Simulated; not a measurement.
# Ni2Co2S4, PBE: a self-consistent calculation at fixed positions

Program: an electronic-structure code (development build), plane waves with its own PAW datasets. The cell is a known structure type with other elements put in, at an estimated volume. It was generated, and needn't be a real material.

## Input

Lengths are in Å, energies in eV and positions fractional. Keys for the starting density, mixing and convergence are left out.

```yaml
crystal:
  lattice:
    - [0.0, 5.22823732, 0.0]
    - [5.22823732, 0.0, 0.0]
    - [2.61411917, 2.61411917, -5.13843956]
  atoms:
    - { symbol: Ni, position: [0.0, 0.0, 0.0], spin: 2, spin_axis: [1.0, 0.0, 0.0] }
    - { symbol: Ni, position: [0.75, 0.25, 0.5], spin: 2, spin_axis: [-0.5, 0.86602, 0.0] }
    - { symbol: Co, position: [0.5, 0.5, 0.0], spin: 3, spin_axis: [-0.49999, -0.86603, 0.0] }
    - { symbol: Co, position: [0.25, 0.75, 0.5], spin: 3, spin_axis: [1.0, 1.0e-05, 0.0] }
    - { symbol: S, position: [0.375, 0.395, 0.75] }
    - { symbol: S, position: [0.605, 0.125, 0.25] }
    - { symbol: S, position: [0.875, 0.855, 0.75] }
    - { symbol: S, position: [0.145, 0.625, 0.25] }
kpoints:
  mp_grid: { grid: [4, 4, 4], shift: [0.0, 0.0, 0.5] }
magnetization:
  noncollinear: true
  spin_orbit: false
scf:
  occupations: { method: fermi_dirac }
hamiltonian:
  pseudopotentials: { kind: paw }
  xc: pbe
basis:
  ecutwfc: 420
```

## Result

- Free energy: -25542.4241 eV per cell, -3192.8030 eV per atom (its zero depends on the PAW datasets)
- Energy extrapolated to zero smearing: -25542.2750 eV per cell
- Valence electrons: 94
- k-points at the start of the run: 12
- Spin: spinor wavefunctions
- Total spin moment of the cell: about (0.0, 0.0, 0.0) μB

Electrons near each atom are the smooth valence density's integral over a sphere (radii in Å: Ni 1.38, Co 1.39, S 1.32). The spheres may overlap, only waves up to 11 Å⁻¹ are summed, and the values aren't ionic charges. The spin moments are the program's own, under a smooth weight round each atom that overlaps its neighbours', so an atom can show some of a neighbour's spin and they needn't add up to the total.

| Atom | Electrons | Spin moment (x, y, z), μB |
|---|---|---|
| Ni 1 | 17.58 | 0.26, 0.11, 0.00 |
| Ni 2 | 17.58 | -0.26, -0.11, 0.00 |
| Co 3 | 16.99 | -1.15, -0.50, 0.00 |
| Co 4 | 16.99 | 1.15, 0.50, 0.00 |
| S 5 | 5.51 | 0.00, 0.00, 0.00 |
| S 6 | 5.51 | 0.00, 0.00, 0.00 |
| S 7 | 5.51 | 0.00, 0.00, 0.00 |
| S 8 | 5.51 | 0.00, 0.00, 0.00 |

Long-wave Fourier components of the smooth valence density, as its integral over the cell times exp(-iG·r), in electrons:

| h k l | d, Å | Re | Im |
|---|---|---|---|
| 0 1 0 | 4.660 | 0.28 | -0.28 |
| 0 1 1 | 4.660 | 0.28 | 0.28 |
| 1 0 0 | 4.660 | 0.28 | 0.28 |
| 1 0 1 | 4.660 | 0.28 | -0.28 |
| 1 1 0 | 3.001 | 52.2 | 10.2 |
| 1 1 2 | 3.001 | 52.2 | -10.2 |
| 1 -1 1 | 3.001 | 52.2 | 10.2 |
| 1 -1 -1 | 3.001 | 52.2 | -10.2 |
| 0 1 -1 | 2.865 | 1.45 | 1.45 |
| 1 0 -1 | 2.865 | 1.45 | -1.45 |
| 0 1 2 | 2.865 | 1.45 | -1.45 |
| 1 0 2 | 2.865 | 1.45 | 1.45 |
| 0 2 1 | 2.614 | 40.8 | 0.00 |
| 2 0 1 | 2.614 | 40.8 | 0.00 |

This state isn't known to be the ground state.
